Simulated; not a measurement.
# I2Zn2O8H2, PBE: a self-consistent calculation at fixed positions

Program: an electronic-structure code (development build), plane waves with its own PAW datasets. The cell is disordered. It was generated, and needn't be a real material.

## Input

Lengths are in Å, energies in eV and positions fractional. Keys for the starting density, mixing and convergence are left out.

```yaml
crystal:
  lattice:
    - [5.101576, 1.350833, -0.09162]
    - [0.609556, 6.527999, -0.313862]
    - [0.539374, -0.695392, 5.407683]
  atoms:
    - { symbol: I, position: [0.826238, 0.084714, 0.516203] }
    - { symbol: I, position: [0.355009, 0.945, 0.162563] }
    - { symbol: Zn, position: [0.144375, 0.47385, 0.176002] }
    - { symbol: Zn, position: [0.913471, 0.830213, 0.924326] }
    - { symbol: O, position: [0.913946, 0.488899, 0.662715] }
    - { symbol: O, position: [0.435343, 0.180263, 0.85288] }
    - { symbol: O, position: [0.310991, 0.306404, 0.547734] }
    - { symbol: O, position: [0.29149, 0.680795, 0.503216] }
    - { symbol: O, position: [0.302025, 0.969553, 0.656911] }
    - { symbol: O, position: [0.882181, 0.295599, 0.93269] }
    - { symbol: O, position: [0.666805, 0.614979, 0.332923] }
    - { symbol: O, position: [0.615888, 0.231347, 0.151009] }
    - { symbol: H, position: [0.549654, 0.419586, 0.434875] }
    - { symbol: H, position: [0.847189, 0.731936, 0.539601] }
kpoints:
  mp_grid: { grid: [4, 3, 4], shift: [0.0, 0.0, 0.5] }
magnetization:
  spin_polarized: false
scf:
  occupations: { method: fermi_dirac }
  lower_state_search: "off"
hamiltonian:
  pseudopotentials: { kind: paw }
  xc: pbe
basis:
  ecutwfc: 420
```

## Result

- Free energy: -26201.8208 eV per cell, -1871.5586 eV per atom (its zero depends on the PAW datasets)
- Energy extrapolated to zero smearing: -26201.6616 eV per cell
- Valence electrons: 108
- k-points at the start of the run: 24
- Spin: not polarised

Electrons near each atom are the smooth valence density's integral over a sphere (radii in Å: I 1.40, Zn 1.40, O 0.95, H 0.66). The spheres may overlap, only waves up to 11 Å⁻¹ are summed, and the values aren't ionic charges.

| Atom | Electrons |
|---|---|
| I 1 | 14.82 |
| I 2 | 14.83 |
| Zn 3 | 10.76 |
| Zn 4 | 10.83 |
| O 5 | 5.25 |
| O 6 | 5.30 |
| O 7 | 5.28 |
| O 8 | 5.31 |
| O 9 | 5.28 |
| O 10 | 5.24 |
| O 11 | 5.31 |
| O 12 | 5.34 |
| H 13 | 0.40 |
| H 14 | 0.44 |

Long-wave Fourier components of the smooth valence density, as its integral over the cell times exp(-iG·r), in electrons:

| h k l | d, Å | Re | Im |
|---|---|---|---|
| 0 1 0 | 6.046 | 12.8 | -6.05 |
| 0 0 1 | 5.371 | -1.95 | -6.77 |
| 1 0 0 | 4.924 | 4.50 | -3.29 |
| 1 1 0 | 4.737 | -3.96 | 5.70 |
| 0 1 -1 | 4.463 | -2.20 | -2.24 |
| 1 0 1 | 3.847 | -6.18 | 7.24 |
| 0 1 1 | 3.680 | 5.52 | 7.38 |
| 1 1 -1 | 3.633 | -6.98 | 0.10 |
| 1 1 1 | 3.477 | -16.4 | 2.70 |
| 1 0 -1 | 3.445 | 9.73 | -12.3 |
| 1 -1 0 | 3.285 | -13.7 | -2.53 |
| 1 2 0 | 3.122 | 18.8 | -3.64 |
| 1 -1 1 | 3.055 | 1.47 | -6.14 |
| 0 2 0 | 3.023 | 8.01 | 3.15 |

This state isn't known to be the ground state.
